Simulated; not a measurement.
# O4K2F2S2, a composed functional: a self-consistent calculation at fixed positions

Program: an electronic-structure code (development build), plane waves with its own PAW datasets. The cell is strained, with displaced atoms. It was generated, and needn't be a real material.

## Input

Lengths are in Å, energies in eV and positions fractional. Keys for the starting density, mixing and convergence are left out.

```yaml
crystal:
  lattice:
    - [7.058108, 0.12271, 0.104843]
    - [0.099814, 5.576009, 0.052043]
    - [-1.371278, 0.015772, 4.439491]
  atoms:
    - { symbol: O, position: [0.690191, 0.050464, 0.361715] }
    - { symbol: O, position: [0.329724, 0.540901, 0.684431] }
    - { symbol: O, position: [0.290916, 0.974591, 0.648663] }
    - { symbol: O, position: [0.668911, 0.464568, 0.310214] }
    - { symbol: K, position: [0.267855, 0.264189, 0.136815] }
    - { symbol: K, position: [0.714773, 0.765279, 0.838831] }
    - { symbol: F, position: [0.889949, 0.223547, 0.768634] }
    - { symbol: F, position: [0.122606, 0.749847, 0.224708] }
    - { symbol: S, position: [0.820332, 0.24578, 0.435241] }
    - { symbol: S, position: [0.17334, 0.725494, 0.56725] }
kpoints:
  mp_grid: { grid: [2, 2, 3], shift: [0, 0, 0] }
magnetization:
  spin_polarized: false
scf:
  occupations: { method: fermi_dirac }
hamiltonian:
  pseudopotentials: { kind: paw }
  xc: { preset: r2scan0, exx: 0.184 }
basis:
  ecutwfc: 500
```

## Result

The hybrid ran on the mesh above. Its free energy and density were then corrected to a 3×3×4 mesh, by adding the change that an r2SCAN run showed between the two meshes.

- Free energy: -8788.3829 eV per cell, -878.8383 eV per atom (its zero depends on the PAW datasets)
- Valence electrons: 68
- k-points at the start of the run: 8
- Spin: not polarised

Electrons near each atom are the smooth valence density's integral over a sphere (radii in Å: O 0.95, K 1.40, F 0.96, S 1.32). The spheres may overlap, only waves up to 11 Å⁻¹ are summed, and the values aren't ionic charges.

| Atom | Electrons |
|---|---|
| O 1 | 6.03 |
| O 2 | 5.94 |
| O 3 | 5.75 |
| O 4 | 5.79 |
| K 5 | 7.82 |
| K 6 | 7.81 |
| F 7 | 6.95 |
| F 8 | 6.90 |
| S 9 | 8.71 |
| S 10 | 8.09 |

Long-wave Fourier components of the smooth valence density, as its integral over the cell times exp(-iG·r), in electrons:

| h k l | d, Å | Re | Im |
|---|---|---|---|
| 1 0 0 | 6.771 | 2.41 | -0.69 |
| 0 1 0 | 5.573 | 0.57 | -0.66 |
| 0 0 1 | 4.459 | -8.31 | 0.76 |
| 1 1 0 | 4.387 | 8.68 | 1.38 |
| 1 0 -1 | 4.324 | 0.03 | -1.39 |
| 1 -1 0 | 4.223 | -3.99 | 2.45 |
| 0 1 1 | 3.512 | -6.09 | 2.10 |
| 0 1 -1 | 3.452 | 2.33 | -2.02 |
| 1 1 -1 | 3.429 | -20.8 | 0.23 |
| 1 -1 -1 | 3.404 | 24.0 | -1.35 |
| 2 0 0 | 3.385 | -25.2 | -2.36 |
| 1 0 1 | 3.320 | 2.24 | -0.77 |
| 2 0 -1 | 3.158 | 21.1 | -0.07 |
| 2 1 0 | 2.945 | 12.2 | 0.22 |

This state isn't known to be the ground state.
